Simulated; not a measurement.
# Rb2Sc2S4, PBE: a self-consistent calculation at fixed positions

Program: an electronic-structure code (development build), plane waves with its own PAW datasets. The cell is a slab in vacuum. It was generated, and needn't be a real material.

## Input

Lengths are in Å, energies in eV and positions fractional. Keys for the starting density, mixing and convergence are left out.

```yaml
crystal:
  lattice:
    - [3.721812, 0.0, 0.0]
    - [-0.135939, -7.926175, 0.0]
    - [0.0, 0.0, 16.71721]
  atoms:
    - { symbol: Rb, position: [0.153607, 0.974819, 0.03739] }
    - { symbol: Rb, position: [0.597357, 0.854213, 0.247898] }
    - { symbol: Sc, position: [0.577344, 0.482121, 0.045403] }
    - { symbol: Sc, position: [0.163747, 0.359111, 0.246452] }
    - { symbol: S, position: [0.068386, 0.591935, 0.126594] }
    - { symbol: S, position: [0.619184, 0.536103, 0.322724] }
    - { symbol: S, position: [0.624637, 0.221186, 0.150706] }
    - { symbol: S, position: [0.106168, 0.158975, 0.342242] }
kpoints:
  mp_grid: { grid: [5, 3, 1], shift: [0.5, 0.5, 0.0] }
magnetization:
  spin_polarized: false
scf:
  occupations: { method: fermi_dirac }
  lower_state_search: "off"
hamiltonian:
  pseudopotentials: { kind: paw }
  xc: pbe
basis:
  ecutwfc: 420
```

## Result

- Free energy: -14421.3820 eV per cell, -1802.6727 eV per atom (its zero depends on the PAW datasets)
- Energy extrapolated to zero smearing: -14421.2466 eV per cell
- Valence electrons: 64
- k-points at the start of the run: 8
- Spin: not polarised

Electrons near each atom are the smooth valence density's integral over a sphere (radii in Å: Rb 1.40, Sc 1.40, S 1.32). The spheres may overlap, only waves up to 11 Å⁻¹ are summed, and the values aren't ionic charges.

| Atom | Electrons |
|---|---|
| Rb 1 | 7.46 |
| Rb 2 | 7.50 |
| Sc 3 | 9.47 |
| Sc 4 | 9.70 |
| S 5 | 5.38 |
| S 6 | 5.19 |
| S 7 | 5.31 |
| S 8 | 5.17 |

Long-wave Fourier components of the smooth valence density, as its integral over the cell times exp(-iG·r), in electrons:

| h k l | d, Å | Re | Im |
|---|---|---|---|
| 0 0 1 | 16.717 | 20.5 | -43.7 |
| 0 0 2 | 8.359 | -9.90 | -10.9 |
| 0 1 0 | 7.926 | -9.72 | -7.21 |
| 0 1 1 | 7.162 | -10.3 | 7.96 |
| 0 1 -1 | 7.162 | 2.47 | -6.19 |
| 0 1 2 | 5.752 | 2.40 | 7.78 |
| 0 1 -2 | 5.752 | 0.94 | 0.38 |
| 0 0 3 | 5.572 | 11.4 | -0.14 |
| 0 1 3 | 4.559 | 0.49 | 1.91 |
| 0 1 -3 | 4.559 | -1.48 | -1.65 |
| 0 0 4 | 4.179 | 9.25 | -15.2 |
| 0 2 0 | 3.963 | 9.51 | 6.00 |
| 0 2 1 | 3.856 | 15.7 | 2.40 |
| 0 2 -1 | 3.856 | 4.75 | 3.10 |

This state isn't known to be the ground state.
